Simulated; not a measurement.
# CH4, PBE: a self-consistent calculation at fixed positions

Program: an electronic-structure code (development build), plane waves with its own PAW datasets. The system is an isolated atom, molecule or cluster in a periodic box.

## Input

Lengths are in Å, energies in eV and positions fractional. Keys for the starting density, mixing and convergence are left out.

```yaml
crystal:
  lattice:
    - [11.786411, 0.0, 0.0]
    - [0.0, 11.738442, 0.0]
    - [0.0, 0.0, 11.599876]
  atoms:
    - { symbol: C, position: [0.486109282, 0.518428636, 0.52594105] }
    - { symbol: H, position: [0.463094395, 0.429794658, 0.562439317] }
    - { symbol: H, position: [0.428045427, 0.570205342, 0.560373833] }
    - { symbol: H, position: [0.487277037, 0.522101843, 0.434928734] }
    - { symbol: H, position: [0.571954573, 0.534713236, 0.565071266] }
kpoints:
  mp_grid: { grid: [1, 1, 1], shift: [0.0, 0.0, 0.0] }
magnetization:
  spin_polarized: false
scf:
  occupations: { method: fixed }
  lower_state_search: "off"
hamiltonian:
  pseudopotentials: { kind: paw }
  xc: pbe
basis:
  ecutwfc: 420
```

## Result

- Free energy: -315.3916 eV per cell, -63.0783 eV per atom (its zero depends on the PAW datasets)
- Valence electrons: 8
- k-points at the start of the run: 1
- Spin: not polarised

Electrons near each atom are the smooth valence density's integral over a sphere (radii in Å: C 1.06, H 0.66). The spheres may overlap, only waves up to 11 Å⁻¹ are summed, and the values aren't ionic charges.

| Atom | Electrons |
|---|---|
| C 1 | 4.64 |
| H 2 | 0.80 |
| H 3 | 1.00 |
| H 4 | 0.91 |
| H 5 | 0.83 |

Long-wave Fourier components of the smooth valence density, as its integral over the cell times exp(-iG·r), in electrons:

| h k l | d, Å | Re | Im |
|---|---|---|---|
| 1 0 0 | 11.786 | -7.52 | -0.63 |
| 0 1 0 | 11.738 | -7.50 | 0.79 |
| 0 0 1 | 11.600 | -7.40 | 1.35 |
| 1 1 0 | 8.317 | 7.10 | -0.15 |
| 1 -1 0 | 8.317 | 7.02 | 1.28 |
| 1 0 1 | 8.268 | 7.06 | -0.64 |
| 1 0 -1 | 8.268 | 6.87 | 1.83 |
| 0 1 1 | 8.251 | 6.85 | -1.97 |
| 0 1 -1 | 8.251 | 7.05 | 0.51 |
| 1 1 1 | 6.759 | -6.58 | 1.26 |
| 1 1 -1 | 6.759 | -6.59 | -0.99 |
| 1 -1 1 | 6.759 | -6.66 | -0.06 |
| 1 -1 -1 | 6.759 | -6.35 | -2.33 |
| 2 0 0 | 5.893 | 6.25 | 1.14 |

This state isn't known to be the ground state.
